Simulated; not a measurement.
# W2C2, HSE06: a self-consistent calculation at fixed positions

Program: an electronic-structure code (development build), plane waves with its own PAW datasets. The cell is strained, with displaced atoms. It was generated, and needn't be a real material.

## Input

Lengths are in Å, energies in eV and positions fractional. Keys for the starting density, mixing and convergence are left out.

```yaml
crystal:
  lattice:
    - [2.926656, 0.008972, -0.000648]
    - [-1.455558, 2.498116, 0.004676]
    - [-0.001266, 0.009817, 5.7184]
  atoms:
    - { symbol: W, position: [0.044976, 0.042997, 0.98168], spin: 1.0 }
    - { symbol: W, position: [0.916361, 0.961193, 0.494457], spin: 1.0 }
    - { symbol: C, position: [0.648307, 0.343277, 0.252963] }
    - { symbol: C, position: [0.684849, 0.363901, 0.721631] }
kpoints:
  mp_grid: { grid: [4, 4, 2], shift: [0, 0, 0] }
magnetization:
  spin_polarized: true
scf:
  occupations: { method: fermi_dirac }
hamiltonian:
  pseudopotentials: { kind: paw }
  xc: hse06
basis:
  ecutwfc: 420
```

## Result

The hybrid ran on the mesh above. Its free energy and density were then corrected to a 7×7×3 mesh, by adding the change that a PBE run showed between the two meshes.

- Free energy: -21273.1064 eV per cell, -5318.2766 eV per atom (its zero depends on the PAW datasets)
- Valence electrons: 36
- k-points at the start of the run: 20
- Spin: collinear, with every site's spin moment under 0.01 μB

Electrons near each atom are the smooth valence density's integral over a sphere (radii in Å: W 1.40, C 1.06). The spheres may overlap, only waves up to 11 Å⁻¹ are summed, and the values aren't ionic charges.

| Atom | Electrons |
|---|---|
| W 1 | 12.75 |
| W 2 | 13.20 |
| C 3 | 4.05 |
| C 4 | 4.20 |

Long-wave Fourier components of the smooth valence density, as its integral over the cell times exp(-iG·r), in electrons:

| h k l | d, Å | Re | Im |
|---|---|---|---|
| 0 0 1 | 5.718 | -0.77 | 0.86 |
| 0 0 2 | 2.859 | 9.20 | 1.35 |
| 1 0 0 | 2.533 | 8.73 | 4.58 |
| 1 -1 0 | 2.520 | 9.86 | -1.91 |
| 0 1 0 | 2.503 | 8.76 | -3.06 |
| 1 0 1 | 2.317 | 0.56 | -3.54 |
| 1 0 -1 | 2.315 | 0.44 | -5.04 |
| 1 -1 -1 | 2.308 | 0.31 | -1.42 |
| 1 -1 1 | 2.304 | 0.28 | -0.88 |
| 0 1 1 | 2.296 | 0.21 | -2.05 |
| 0 1 -1 | 2.290 | 0.11 | -2.49 |
| 0 0 3 | 1.906 | 0.48 | 0.98 |
| 1 0 2 | 1.897 | 7.62 | 0.09 |
| 1 0 -2 | 1.895 | 6.77 | -2.07 |

This state isn't known to be the ground state.
